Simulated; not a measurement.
# Mg2O2, PBE: a self-consistent calculation at fixed positions

Program: an electronic-structure code (development build), plane waves with its own PAW datasets. The cell is strained, with displaced atoms. It was generated, and needn't be a real material.

## Input

Lengths are in Å, energies in eV and positions fractional. Keys for the starting density, mixing and convergence are left out.

```yaml
crystal:
  lattice:
    - [-2.162624, 4.375726, 2.325966]
    - [2.129261, 0.047251, 2.198101]
    - [2.138002, 2.156297, 0.038509]
  atoms:
    - { symbol: Mg, position: [0.997015, 0.031864, 0.981317] }
    - { symbol: Mg, position: [0.488214, 0.5237, 0.008698] }
    - { symbol: O, position: [0.238069, 0.756982, 0.528305] }
    - { symbol: O, position: [0.753395, 0.250541, 0.50009] }
kpoints:
  mp_grid: { grid: [4, 7, 7], shift: [0.0, 0.0, 0.5] }
magnetization:
  spin_polarized: false
scf:
  occupations: { method: fermi_dirac }
  lower_state_search: "off"
hamiltonian:
  pseudopotentials: { kind: paw }
  xc: pbe
basis:
  ecutwfc: 420
```

## Result

- Free energy: -4988.1046 eV per cell, -1247.0261 eV per atom (its zero depends on the PAW datasets)
- Energy extrapolated to zero smearing: -4988.1046 eV per cell
- Valence electrons: 32
- k-points at the start of the run: 99
- Spin: not polarised

Electrons near each atom are the smooth valence density's integral over a sphere (radii in Å: Mg 1.40, O 0.95). The spheres may overlap, only waves up to 11 Å⁻¹ are summed, and the values aren't ionic charges.

| Atom | Electrons |
|---|---|
| Mg 1 | 9.55 |
| Mg 2 | 9.37 |
| O 3 | 5.75 |
| O 4 | 5.73 |

Long-wave Fourier components of the smooth valence density, as its integral over the cell times exp(-iG·r), in electrons:

| h k l | d, Å | Re | Im |
|---|---|---|---|
| 1 0 0 | 5.115 | 0.57 | -0.44 |
| 0 1 0 | 2.610 | 0.12 | -0.34 |
| 0 1 1 | 2.592 | -0.78 | 0.89 |
| 1 0 1 | 2.575 | 0.28 | 0.76 |
| 2 0 0 | 2.557 | 5.07 | 0.79 |
| 1 1 1 | 2.531 | 5.09 | -0.58 |
| 0 0 1 | 2.474 | 5.17 | 1.12 |
| 1 -1 0 | 2.461 | 4.89 | 2.47 |
| 1 1 0 | 2.209 | 19.1 | -1.54 |
| 2 0 1 | 2.159 | 18.7 | 1.25 |
| 1 -1 -1 | 2.142 | 18.3 | 3.18 |
| 2 1 1 | 2.042 | 0.09 | 0.06 |
| 1 0 -1 | 1.990 | -0.80 | -1.40 |
| 2 -1 0 | 1.961 | -0.59 | -0.37 |

This state isn't known to be the ground state.
